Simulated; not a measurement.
# Te4Os2Li2, PBE: a self-consistent calculation at fixed positions

Program: an electronic-structure code (development build), plane waves with its own PAW datasets. The cell is a known structure type with other elements put in, then strained and with its atoms displaced. It was generated, and needn't be a real material.

## Input

Lengths are in Å, energies in eV and positions fractional. Keys for the starting density, mixing and convergence are left out.

```yaml
crystal:
  lattice:
    - [0.21755, 6.352482, -0.075185]
    - [6.393566, 0.21755, -0.121649]
    - [3.417506, 3.354206, -6.116981]
  atoms:
    - { symbol: Te, position: [0.400357, 0.331636, 0.797352] }
    - { symbol: Te, position: [0.726559, 0.186922, 0.190219] }
    - { symbol: Te, position: [0.890289, 0.903225, 0.752746] }
    - { symbol: Te, position: [0.147808, 0.588357, 0.243039] }
    - { symbol: Os, position: [0.991056, 0.004489, 0.001223] }
    - { symbol: Os, position: [0.741863, 0.259179, 0.506087] }
    - { symbol: Li, position: [0.469049, 0.50939, 0.010331] }
    - { symbol: Li, position: [0.267549, 0.743593, 0.471823] }
kpoints:
  mp_grid: { grid: [3, 3, 3], shift: [0.0, 0.5, 0.5] }
magnetization:
  spin_polarized: false
scf:
  occupations: { method: fermi_dirac }
  lower_state_search: "off"
hamiltonian:
  pseudopotentials: { kind: paw }
  xc: pbe
basis:
  ecutwfc: 420
```

## Result

- Free energy: -51095.6726 eV per cell, -6386.9591 eV per atom (its zero depends on the PAW datasets)
- Energy extrapolated to zero smearing: -51095.5629 eV per cell
- Valence electrons: 102
- k-points at the start of the run: 14
- Spin: not polarised

Electrons near each atom are the smooth valence density's integral over a sphere (radii in Å: Te 1.40, Os 1.40, Li 1.40). The spheres may overlap, only waves up to 11 Å⁻¹ are summed, and the values aren't ionic charges.

| Atom | Electrons |
|---|---|
| Te 1 | 14.18 |
| Te 2 | 14.30 |
| Te 3 | 14.13 |
| Te 4 | 14.17 |
| Os 5 | 14.79 |
| Os 6 | 14.68 |
| Li 7 | 3.05 |
| Li 8 | 2.41 |

Long-wave Fourier components of the smooth valence density, as its integral over the cell times exp(-iG·r), in electrons:

| h k l | d, Å | Re | Im |
|---|---|---|---|
| 0 0 1 | 6.014 | 9.96 | 0.19 |
| 0 1 1 | 5.723 | 11.7 | 14.8 |
| 1 0 1 | 5.659 | 8.20 | -14.8 |
| 1 0 0 | 5.560 | 15.6 | 14.5 |
| 0 1 0 | 5.553 | 8.26 | -20.5 |
| 1 1 1 | 4.657 | -1.76 | 0.66 |
| 1 -1 0 | 4.352 | 0.12 | 3.98 |
| 1 1 2 | 3.760 | 16.2 | -42.2 |
| 1 1 0 | 3.609 | 35.3 | 38.0 |
| 1 -1 -1 | 3.543 | 13.7 | -37.0 |
| 1 -1 1 | 3.509 | 33.2 | 41.0 |
| 0 1 2 | 3.452 | 6.56 | -9.91 |
| 1 0 2 | 3.422 | 12.3 | 3.96 |
| 1 0 -1 | 3.357 | 6.51 | -1.56 |

This state isn't known to be the ground state.
